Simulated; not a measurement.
# NBiCa3, r2SCAN: a self-consistent calculation at fixed positions

Program: an electronic-structure code (development build), plane waves with its own PAW datasets. The cell is a known structure type with other elements put in, at an estimated volume, with no exact symmetry. It was generated, and needn't be a real material.

## Input

Lengths are in Å, energies in eV and positions fractional. Keys for the starting density, mixing and convergence are left out.

```yaml
crystal:
  lattice:
    - [4.80987091, -0.00687961, 0.01049326]
    - [-0.00687961, 4.92550554, -0.01166617]
    - [0.01049326, -0.01166617, 4.62156976]
  atoms:
    - { symbol: "N", position: [0.505704, 0.521905, 0.476155] }
    - { symbol: Bi, position: [0.003753, 0.016657, 0.020038] }
    - { symbol: Ca, position: [0.976233, 0.534927, 0.517311] }
    - { symbol: Ca, position: [0.51335, 0.025646, 0.467506] }
    - { symbol: Ca, position: [0.48463, 0.476003, 0.992092] }
kpoints:
  mp_grid: { grid: [4, 4, 4], shift: [0.0, 0.0, 0.5] }
magnetization:
  spin_polarized: false
scf:
  occupations: { method: fermi_dirac, width: 0.0354 }
  lower_state_search: "off"
hamiltonian:
  pseudopotentials: { kind: paw }
  xc: r2scan
basis:
  ecutwfc: 500
```

## Result

- Free energy: -18266.5013 eV per cell, -3653.3003 eV per atom (its zero depends on the PAW datasets)
- Energy extrapolated to zero smearing: -18266.5013 eV per cell
- Valence electrons: 50
- k-points at the start of the run: 32
- Spin: not polarised

Electrons near each atom are the smooth valence density's integral over a sphere (radii in Å: N 1.02, Bi 1.40, Ca 1.40). The spheres may overlap, only waves up to 11 Å⁻¹ are summed, and the values aren't ionic charges.

| Atom | Electrons |
|---|---|
| N 1 | 4.84 |
| Bi 2 | 13.10 |
| Ca 3 | 8.59 |
| Ca 4 | 8.55 |
| Ca 5 | 8.65 |

Long-wave Fourier components of the smooth valence density, as the integral over the cell of the density times exp(-iG·r), in electrons:

| h k l | d, Å | Re | Im |
|---|---|---|---|
| 0 1 0 | 4.925 | -0.49 | -1.30 |
| 1 0 0 | 4.810 | -0.69 | 0.93 |
| 0 0 1 | 4.622 | -0.59 | -2.45 |
| 1 -1 0 | 3.446 | 7.39 | -1.92 |
| 1 1 0 | 3.436 | 6.86 | 1.61 |
| 0 1 -1 | 3.378 | 7.07 | -0.05 |
| 0 1 1 | 3.362 | 6.36 | -5.47 |
| 1 0 1 | 3.340 | 6.63 | -1.28 |
| 1 0 -1 | 3.325 | 6.53 | -3.39 |
| 1 -1 1 | 2.771 | 19.4 | 1.64 |
| 1 1 -1 | 2.758 | 19.1 | 0.00 |
| 1 1 1 | 2.757 | 19.0 | -1.33 |
| 1 -1 -1 | 2.754 | 18.7 | 2.83 |
| 0 2 0 | 2.463 | 21.9 | -4.10 |

This state isn't known to be the ground state.
